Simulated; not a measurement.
# Rb4I3Cl, PBE: a self-consistent calculation at fixed positions

Program: an electronic-structure code (development build), plane waves with its own PAW datasets. The cell is a known structure type with other elements put in, at an estimated volume. It was generated, and needn't be a real material.

## Input

Lengths are in Å, energies in eV and positions fractional. Keys for the starting density, mixing and convergence are left out.

```yaml
crystal:
  lattice:
    - [7.176778, 0.0, 0.0]
    - [0.0, 7.176778, 0.0]
    - [0.0, 0.0, 7.176778]
  atoms:
    - { symbol: Rb, position: [0.0, 0.0, 0.0] }
    - { symbol: Rb, position: [0.5, 0.5, 0.0] }
    - { symbol: Rb, position: [0.5, 0.0, 0.5] }
    - { symbol: Rb, position: [0.0, 0.5, 0.5] }
    - { symbol: I, position: [0.0, 0.5, 0.0] }
    - { symbol: I, position: [0.0, 0.0, 0.5] }
    - { symbol: I, position: [0.5, 0.0, 0.0] }
    - { symbol: Cl, position: [0.5, 0.5, 0.5] }
kpoints:
  mp_grid: { grid: [3, 3, 3], shift: [0.0, 0.0, 0.0] }
magnetization:
  spin_polarized: false
scf:
  occupations: { method: methfessel_paxton, width: 0.034 }
  lower_state_search: "off"
hamiltonian:
  pseudopotentials: { kind: paw }
  xc: pbe
basis:
  ecutwfc: 420
```

## Result

- Free energy: -36700.3600 eV per cell, -4587.5450 eV per atom (its zero depends on the PAW datasets)
- Energy extrapolated to zero smearing: -36700.3600 eV per cell
- Valence electrons: 94
- k-points at the start of the run: 4
- Spin: not polarised

Electrons near each atom are the smooth valence density's integral over a sphere (radii in Å: Rb 1.40, I 1.40, Cl 1.28). The spheres may overlap, only waves up to 11 Å⁻¹ are summed, and the values aren't ionic charges.

| Atom | Electrons |
|---|---|
| Rb 1 | 7.46 |
| Rb 2 | 7.45 |
| Rb 3 | 7.45 |
| Rb 4 | 7.45 |
| I 5 | 15.16 |
| I 6 | 15.16 |
| I 7 | 15.16 |
| Cl 8 | 6.18 |

Long-wave Fourier components of the smooth valence density, as its integral over the cell times exp(-iG·r), in electrons:

| h k l | d, Å | Re | Im |
|---|---|---|---|
| 0 0 1 | 7.177 | 9.05 | 0.00 |
| 0 1 0 | 7.177 | 9.05 | 0.00 |
| 1 0 0 | 7.177 | 9.05 | 0.00 |
| 0 1 1 | 5.075 | -8.30 | 0.00 |
| 0 1 -1 | 5.075 | -8.30 | 0.00 |
| 1 0 1 | 5.075 | -8.30 | 0.00 |
| 1 0 -1 | 5.075 | -8.30 | 0.00 |
| 1 1 0 | 5.075 | -8.30 | 0.00 |
| 1 -1 0 | 5.075 | -8.30 | 0.00 |
| 1 1 1 | 4.144 | -20.5 | 0.00 |
| 1 1 -1 | 4.144 | -20.5 | 0.00 |
| 1 -1 1 | 4.144 | -20.5 | 0.00 |
| 1 -1 -1 | 4.144 | -20.5 | 0.00 |
| 0 0 2 | 3.588 | 59.8 | 0.00 |

This state isn't known to be the ground state.
